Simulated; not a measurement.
# HCl, PBE: a self-consistent calculation at fixed positions

Program: an electronic-structure code (development build), plane waves with its own PAW datasets. The cell is a known structure type with other elements put in, at an estimated volume. It was generated, and needn't be a real material.

## Input

Lengths are in Å, energies in eV and positions fractional. Keys for the starting density, mixing and convergence are left out.

```yaml
crystal:
  lattice:
    - [-2.634166, 2.674473, 0.0]
    - [2.634166, 0.0, 2.875059]
    - [2.634166, 2.674473, 0.0]
  atoms:
    - { symbol: H, position: [0.0, 0.0, 0.0] }
    - { symbol: Cl, position: [0.5, 0.0, 0.5] }
kpoints:
  mp_grid: { grid: [6, 6, 6], shift: [0.0, 0.5, 0.0] }
magnetization:
  spin_polarized: false
scf:
  occupations: { method: fermi_dirac }
  lower_state_search: "off"
hamiltonian:
  pseudopotentials: { kind: paw }
  xc: pbe
basis:
  ecutwfc: 420
```

## Result

- Free energy: -1093.1024 eV per cell, -546.5512 eV per atom (its zero depends on the PAW datasets)
- Energy extrapolated to zero smearing: -1093.0939 eV per cell
- Valence electrons: 8
- k-points at the start of the run: 42
- Spin: not polarised

Electrons near each atom are the smooth valence density's integral over a sphere (radii in Å: H 0.66, Cl 1.28). The spheres may overlap, only waves up to 11 Å⁻¹ are summed, and the values aren't ionic charges.

| Atom | Electrons |
|---|---|
| H 1 | 0.30 |
| Cl 2 | 5.93 |

Long-wave Fourier components of the smooth valence density, as its integral over the cell times exp(-iG·r), in electrons:

| h k l | d, Å | Re | Im |
|---|---|---|---|
| 0 0 1 | 3.143 | -3.22 | 0.00 |
| 0 1 1 | 3.143 | -3.22 | 0.00 |
| 1 0 0 | 3.143 | -3.22 | 0.00 |
| 1 -1 0 | 3.143 | -3.22 | 0.00 |
| 0 1 0 | 2.875 | 3.57 | 0.00 |
| 1 0 1 | 2.675 | 3.19 | 0.00 |
| 1 -1 -1 | 2.634 | 3.11 | 0.00 |
| 1 1 1 | 1.958 | 1.46 | 0.00 |
| 1 -1 1 | 1.958 | 1.46 | 0.00 |
| 1 0 -1 | 1.942 | 1.42 | 0.00 |
| 1 -2 -1 | 1.942 | 1.42 | 0.00 |
| 0 1 2 | 1.877 | 1.26 | 0.00 |
| 2 -1 0 | 1.877 | 1.26 | 0.00 |
| 0 1 -1 | 1.707 | -0.50 | 0.00 |

This state isn't known to be the ground state.
